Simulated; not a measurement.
# Ba4Cd4Ga6, PBE: a self-consistent calculation at fixed positions

Program: an electronic-structure code (development build), plane waves with its own PAW datasets. The cell is a known structure type with other elements put in, at an estimated volume. It was generated, and needn't be a real material.

## Input

Lengths are in Å, energies in eV and positions fractional. Keys for the starting density, mixing and convergence are left out.

```yaml
crystal:
  lattice:
    - [0.0, 4.634044, 0.0]
    - [8.680546, -2.317022, 0.0]
    - [-0.977205, 2.317022, -10.31715]
  atoms:
    - { symbol: Ba, position: [0.26447, 0.86579, 0.33685] }
    - { symbol: Ba, position: [0.73553, 0.13421, 0.66315] }
    - { symbol: Ba, position: [0.39784, 0.74057, 0.94489] }
    - { symbol: Ba, position: [0.60216, 0.25943, 0.05511] }
    - { symbol: Cd, position: [0.04105, 0.77106, 0.68896] }
    - { symbol: Cd, position: [0.95895, 0.22894, 0.31104] }
    - { symbol: Cd, position: [0.40899, 0.47165, 0.65367] }
    - { symbol: Cd, position: [0.59101, 0.52835, 0.34633] }
    - { symbol: Ga, position: [0.08039, 0.03557, 0.87479] }
    - { symbol: Ga, position: [0.91961, 0.96443, 0.12521] }
    - { symbol: Ga, position: [0.15526, 0.5065, 0.19598] }
    - { symbol: Ga, position: [0.84474, 0.4935, 0.80402] }
    - { symbol: Ga, position: [0.38686, 0.23175, 0.45803] }
    - { symbol: Ga, position: [0.61314, 0.76825, 0.54197] }
kpoints:
  mp_grid: { grid: [4, 2, 2], shift: [0.5, 0.0, 0.0] }
magnetization:
  spin_polarized: false
scf:
  occupations: { method: fermi_dirac }
  lower_state_search: "off"
hamiltonian:
  pseudopotentials: { kind: paw }
  xc: pbe
basis:
  ecutwfc: 420
```

## Result

- Free energy: -79516.8131 eV per cell, -5679.7724 eV per atom (its zero depends on the PAW datasets)
- Energy extrapolated to zero smearing: -79516.6269 eV per cell
- Valence electrons: 198
- k-points at the start of the run: 8
- Spin: not polarised

Electrons near each atom are the smooth valence density's integral over a sphere (radii in Å: Ba 1.40, Cd 1.40, Ga 1.40). The spheres may overlap, only waves up to 11 Å⁻¹ are summed, and the values aren't ionic charges.

| Atom | Electrons |
|---|---|
| Ba 1 | 7.37 |
| Ba 2 | 7.37 |
| Ba 3 | 7.36 |
| Ba 4 | 7.36 |
| Cd 5 | 18.78 |
| Cd 6 | 18.78 |
| Cd 7 | 18.74 |
| Cd 8 | 18.74 |
| Ga 9 | 11.86 |
| Ga 10 | 11.86 |
| Ga 11 | 11.87 |
| Ga 12 | 11.87 |
| Ga 13 | 11.93 |
| Ga 14 | 11.93 |

Long-wave Fourier components of the smooth valence density, as its integral over the cell times exp(-iG·r), in electrons:

| h k l | d, Å | Re | Im |
|---|---|---|---|
| 0 0 1 | 10.317 | -26.9 | 0.00 |
| 0 1 0 | 8.642 | -19.6 | 0.00 |
| 0 1 -1 | 6.956 | 43.6 | 0.00 |
| 0 1 1 | 6.337 | -6.73 | 0.00 |
| 0 0 2 | 5.159 | -31.0 | 0.00 |
| 0 1 -2 | 4.625 | 5.20 | 0.00 |
| 1 0 0 | 4.396 | 8.58 | 0.00 |
| 1 -1 1 | 4.396 | 8.58 | 0.00 |
| 1 0 1 | 4.352 | 30.6 | 0.00 |
| 1 -1 0 | 4.352 | 30.6 | 0.00 |
| 0 2 0 | 4.321 | 6.36 | 0.00 |
| 0 1 2 | 4.256 | 41.2 | 0.00 |
| 0 2 -1 | 4.127 | 29.1 | 0.00 |
| 0 2 1 | 3.858 | 20.9 | 0.00 |

This state isn't known to be the ground state.
